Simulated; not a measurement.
# Ho4As4, r2SCAN: a self-consistent calculation at fixed positions

Program: an electronic-structure code (development build), plane waves with its own PAW datasets. The cell is disordered. It was generated, and needn't be a real material.

## Input

Lengths are in Å, energies in eV and positions fractional. Keys for the starting density, mixing and convergence are left out.

```yaml
crystal:
  lattice:
    - [5.423326, 0.694591, 0.125589]
    - [-0.786353, 5.75673, 0.152434]
    - [-0.261263, 1.13668, 6.431569]
  atoms:
    - { symbol: Ho, position: [0.903957, 0.760264, 0.917018] }
    - { symbol: Ho, position: [0.556517, 0.148174, 0.312259] }
    - { symbol: Ho, position: [0.187549, 0.280131, 0.726534] }
    - { symbol: Ho, position: [0.671426, 0.600418, 0.509499] }
    - { symbol: As, position: [0.365234, 0.772859, 0.13229] }
    - { symbol: As, position: [0.062902, 0.086872, 0.162916] }
    - { symbol: As, position: [0.686829, 0.228574, 0.878095] }
    - { symbol: As, position: [0.084593, 0.452651, 0.2887] }
kpoints:
  mp_grid: { grid: [4, 3, 3], shift: [0.5, 0.5, 0.0] }
magnetization:
  spin_polarized: false
scf:
  occupations: { method: fermi_dirac, width: 0.0183 }
hamiltonian:
  pseudopotentials: { kind: paw }
  xc: r2scan
basis:
  ecutwfc: 500
```

## Result

- Free energy: -64773.4179 eV per cell, -8096.6772 eV per atom (its zero depends on the PAW datasets)
- Energy extrapolated to zero smearing: -64773.3637 eV per cell
- Valence electrons: 144
- k-points at the start of the run: 18
- Spin: not polarised

Electrons near each atom are the smooth valence density's integral over a sphere (radii in Å: Ho 1.40, As 1.40). The spheres may overlap, only waves up to 11 Å⁻¹ are summed, and the values aren't ionic charges.

| Atom | Electrons |
|---|---|
| Ho 1 | 18.97 |
| Ho 2 | 19.01 |
| Ho 3 | 18.96 |
| Ho 4 | 19.01 |
| As 5 | 14.20 |
| As 6 | 14.28 |
| As 7 | 14.21 |
| As 8 | 14.30 |

Long-wave Fourier components of the smooth valence density, as its integral over the cell times exp(-iG·r), in electrons:

| h k l | d, Å | Re | Im |
|---|---|---|---|
| 0 0 1 | 6.400 | 10.5 | -13.7 |
| 0 1 0 | 5.690 | -3.70 | -14.4 |
| 1 0 0 | 5.469 | 5.94 | 6.25 |
| 0 1 1 | 4.761 | 25.9 | -1.31 |
| 1 0 1 | 4.171 | 9.02 | 4.39 |
| 1 0 -1 | 4.144 | 28.2 | -14.7 |
| 1 -1 0 | 3.961 | 6.45 | -5.55 |
| 1 1 0 | 3.925 | -16.9 | 0.18 |
| 0 1 -1 | 3.878 | 17.2 | 18.2 |
| 1 -1 -1 | 3.595 | -15.5 | -27.7 |
| 1 1 1 | 3.586 | 12.4 | 5.79 |
| 0 0 2 | 3.200 | -17.0 | 12.1 |
| 1 -1 1 | 3.179 | -2.32 | 24.1 |
| 1 1 -1 | 3.148 | 20.1 | 20.7 |

This state isn't known to be the ground state.
